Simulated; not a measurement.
# Lu2As2O8, PBE: a self-consistent calculation at fixed positions

Program: an electronic-structure code (development build), plane waves with its own PAW datasets. The cell is strained, with displaced atoms. It was generated, and needn't be a real material.

## Input

Lengths are in Å, energies in eV and positions fractional. Keys for the starting density, mixing and convergence are left out.

```yaml
crystal:
  lattice:
    - [-3.493149, 3.466452, 3.024019]
    - [3.541032, -3.62122, 3.250166]
    - [3.467963, 3.596034, -3.196731]
  atoms:
    - { symbol: Lu, position: [0.872939, 0.13192, 0.753734] }
    - { symbol: Lu, position: [0.122676, 0.88197, 0.245378] }
    - { symbol: As, position: [0.602173, 0.36071, 0.239754] }
    - { symbol: As, position: [0.374257, 0.625679, 0.755261] }
    - { symbol: O, position: [0.62237, 0.201397, 0.427463] }
    - { symbol: O, position: [0.188415, 0.269427, 0.563415] }
    - { symbol: O, position: [0.256548, 0.208068, 0.063649] }
    - { symbol: O, position: [0.195994, 0.621898, 0.918316] }
    - { symbol: O, position: [0.378048, 0.807085, 0.570643] }
    - { symbol: O, position: [0.782406, 0.36341, 0.062022] }
    - { symbol: O, position: [0.723859, 0.792662, 0.926709] }
    - { symbol: O, position: [0.807194, 0.725808, 0.436709] }
kpoints:
  mp_grid: { grid: [4, 4, 4], shift: [0.5, 0.5, 0.0] }
magnetization:
  spin_polarized: false
scf:
  occupations: { method: fermi_dirac }
  lower_state_search: "off"
hamiltonian:
  pseudopotentials: { kind: paw }
  xc: pbe
basis:
  ecutwfc: 420
```

## Result

- Free energy: -43723.7605 eV per cell, -3643.6467 eV per atom (its zero depends on the PAW datasets)
- Energy extrapolated to zero smearing: -43723.7605 eV per cell
- Valence electrons: 128
- k-points at the start of the run: 32
- Spin: not polarised

Electrons near each atom are the smooth valence density's integral over a sphere (radii in Å: Lu 1.40, As 1.40, O 0.95). The spheres may overlap, only waves up to 11 Å⁻¹ are summed, and the values aren't ionic charges.

| Atom | Electrons |
|---|---|
| Lu 1 | 22.91 |
| Lu 2 | 22.84 |
| As 3 | 17.09 |
| As 4 | 17.29 |
| O 5 | 5.81 |
| O 6 | 5.83 |
| O 7 | 5.91 |
| O 8 | 5.93 |
| O 9 | 5.75 |
| O 10 | 5.84 |
| O 11 | 5.90 |
| O 12 | 5.78 |

Long-wave Fourier components of the smooth valence density, as its integral over the cell times exp(-iG·r), in electrons:

| h k l | d, Å | Re | Im |
|---|---|---|---|
| 1 -1 0 | 4.989 | 0.92 | 0.21 |
| 0 0 1 | 4.956 | 2.06 | 0.90 |
| 0 1 -1 | 4.804 | -9.38 | 1.48 |
| 0 1 0 | 4.707 | 10.5 | -2.41 |
| 1 0 -1 | 4.638 | 11.1 | -0.64 |
| 1 0 0 | 4.576 | 9.06 | -0.70 |
| 1 -1 1 | 3.528 | -65.2 | -3.21 |
| 1 -1 -1 | 3.504 | 66.1 | 3.12 |
| 1 1 -1 | 3.134 | -0.03 | 0.49 |
| 1 -2 1 | 2.881 | 0.77 | -1.85 |
| 1 -2 0 | 2.853 | -0.35 | -2.26 |
| 0 1 -2 | 2.852 | -0.98 | 1.08 |
| 1 0 -2 | 2.810 | 0.35 | 0.78 |
| 0 1 1 | 2.791 | -1.58 | -2.54 |

This state isn't known to be the ground state.
